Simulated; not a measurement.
# InLuAg2, r2SCAN: a self-consistent calculation at fixed positions

Program: an electronic-structure code (development build), plane waves with its own PAW datasets. The cell is a known structure type with other elements put in, then strained and with its atoms displaced. It was generated, and needn't be a real material.

## Input

Lengths are in Å, energies in eV and positions fractional. Keys for the starting density, mixing and convergence are left out.

```yaml
crystal:
  lattice:
    - [-0.071129, 3.547307, 3.556672]
    - [3.37632, -0.029413, 3.514955]
    - [3.375958, 3.505228, -0.029051]
  atoms:
    - { symbol: In, position: [0.976363, 0.017806, 0.008854] }
    - { symbol: Lu, position: [0.524631, 0.509008, 0.499899] }
    - { symbol: Ag, position: [0.209327, 0.283501, 0.275427] }
    - { symbol: Ag, position: [0.762233, 0.753671, 0.749536] }
kpoints:
  mp_grid: { grid: [5, 5, 5], shift: [0.0, 0.5, 0.5] }
magnetization:
  spin_polarized: false
scf:
  occupations: { method: fermi_dirac, width: 0.0512 }
  lower_state_search: "off"
hamiltonian:
  pseudopotentials: { kind: paw }
  xc: r2scan
basis:
  ecutwfc: 500
```

## Result

- Free energy: -35564.6378 eV per cell, -8891.1595 eV per atom (its zero depends on the PAW datasets)
- Energy extrapolated to zero smearing: -35564.6326 eV per cell
- Valence electrons: 76
- k-points at the start of the run: 63
- Spin: not polarised

Electrons near each atom are the smooth valence density's integral over a sphere (radii in Å: In 1.40, Lu 1.40, Ag 1.40). The spheres may overlap, only waves up to 11 Å⁻¹ are summed, and the values aren't ionic charges.

| Atom | Electrons |
|---|---|
| In 1 | 11.46 |
| Lu 2 | 22.79 |
| Ag 3 | 18.13 |
| Ag 4 | 18.13 |

Long-wave Fourier components of the smooth valence density, as the integral over the cell of the density times exp(-iG·r), in electrons:

| h k l | d, Å | Re | Im |
|---|---|---|---|
| 1 0 0 | 4.101 | -5.28 | 4.94 |
| 0 1 0 | 4.036 | -13.2 | 0.39 |
| 0 0 1 | 4.035 | -12.8 | -0.35 |
| 1 1 1 | 3.989 | -9.63 | 3.91 |
| 1 1 0 | 3.550 | -1.16 | -2.86 |
| 1 0 1 | 3.540 | -0.97 | -2.40 |
| 0 1 1 | 3.411 | -0.01 | 2.85 |
| 2 1 1 | 2.511 | 41.9 | -4.97 |
| 0 1 -1 | 2.503 | 43.1 | -2.05 |
| 1 0 -1 | 2.485 | 41.6 | 2.41 |
| 1 -1 0 | 2.482 | 41.4 | 4.38 |
| 1 2 1 | 2.435 | 40.8 | -9.35 |
| 1 1 2 | 2.432 | 41.2 | -7.40 |
| 2 1 0 | 2.150 | -11.8 | 5.53 |

This state isn't known to be the ground state.
